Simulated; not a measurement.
# O4IPrBi2, a composed functional: a self-consistent calculation at fixed positions

Program: an electronic-structure code (development build), plane waves with its own PAW datasets. The cell is a slab in vacuum. It was generated, and needn't be a real material.

## Input

Lengths are in Å, energies in eV and positions fractional. Keys for the starting density, mixing and convergence are left out.

```yaml
crystal:
  lattice:
    - [3.943197, 0.0, 0.0]
    - [0.063363, 3.891913, 0.0]
    - [0.0, 0.0, 24.17207781]
  atoms:
    - { symbol: O, position: [0.445581, 0.048368, 0.48397841] }
    - { symbol: O, position: [0.969976, 0.516237, 0.47864713] }
    - { symbol: O, position: [0.543585, 0.076011, 0.60421411] }
    - { symbol: O, position: [0.998772, 0.615816, 0.60395836] }
    - { symbol: I, position: [0.037491, 0.936777, 0.3516454] }
    - { symbol: Pr, position: [0.016397, 0.049166, 0.54804224], spin: 2.0 }
    - { symbol: Bi, position: [0.477251, 0.500869, 0.44474939] }
    - { symbol: Bi, position: [0.448274, 0.530547, 0.6483546] }
kpoints:
  mp_grid: { grid: [5, 5, 1], shift: [0.5, 0.0, 0.0] }
magnetization:
  spin_polarized: true
scf:
  occupations: { method: fermi_dirac, width: 0.0503 }
hamiltonian:
  pseudopotentials: { kind: paw }
  xc:
    exchange: { pbe: { weight: 1.0, kappa: 1.226, mu: 0.104 } }
    correlation: lyp
efield:
  axis: 3
  dipole_correction: true
basis:
  ecutwfc: 420
```

## Result

- Free energy: -40793.7488 eV per cell, -5099.2186 eV per atom (its zero depends on the PAW datasets)
- Energy extrapolated to zero smearing: -40793.7057 eV per cell
- Valence electrons: 84
- k-points at the start of the run: 13
- Spin: collinear
- Total spin moment of the cell: about 1.9 μB

Electrons near each atom are the smooth valence density's integral over a sphere (radii in Å: O 0.95, I 1.40, Pr 1.40, Bi 1.40). The spheres may overlap, only waves up to 11 Å⁻¹ are summed, and the values aren't ionic charges. The spin moments are the program's own, from other spheres that don't overlap.

| Atom | Electrons | Spin moment, μB |
|---|---|---|
| O 1 | 5.74 | -0.03 |
| O 2 | 5.71 | -0.03 |
| O 3 | 5.69 | 0.00 |
| O 4 | 5.72 | 0.00 |
| I 5 | 15.02 | -0.03 |
| Pr 6 | 10.56 | 1.66 |
| Bi 7 | 12.99 | 0.00 |
| Bi 8 | 12.89 | 0.01 |

Long-wave Fourier components of the smooth valence density, as the integral over the cell of the density times exp(-iG·r), in electrons:

| h k l | d, Å | Re | Im |
|---|---|---|---|
| 0 0 1 | 24.172 | -66.3 | 2.94 |
| 0 0 2 | 12.086 | 26.7 | -4.38 |
| 0 0 3 | 8.057 | 7.14 | 3.27 |
| 0 0 4 | 6.043 | -16.4 | 0.78 |
| 0 0 5 | 4.834 | 4.37 | -7.11 |
| 0 0 6 | 4.029 | 11.0 | 13.6 |
| 1 0 0 | 3.943 | 0.85 | -7.57 |
| 0 1 0 | 3.892 | -0.38 | 4.42 |
| 1 0 1 | 3.891 | -0.95 | -6.29 |
| 1 0 -1 | 3.891 | 0.89 | 16.8 |
| 0 1 1 | 3.842 | 3.15 | -12.2 |
| 0 1 -1 | 3.842 | -1.39 | 8.98 |
| 1 0 2 | 3.748 | -0.01 | 9.42 |
| 1 0 -2 | 3.748 | -3.32 | -10.1 |

This state isn't known to be the ground state. An open f shell has many self-consistent states, and a run often ends in a higher one.
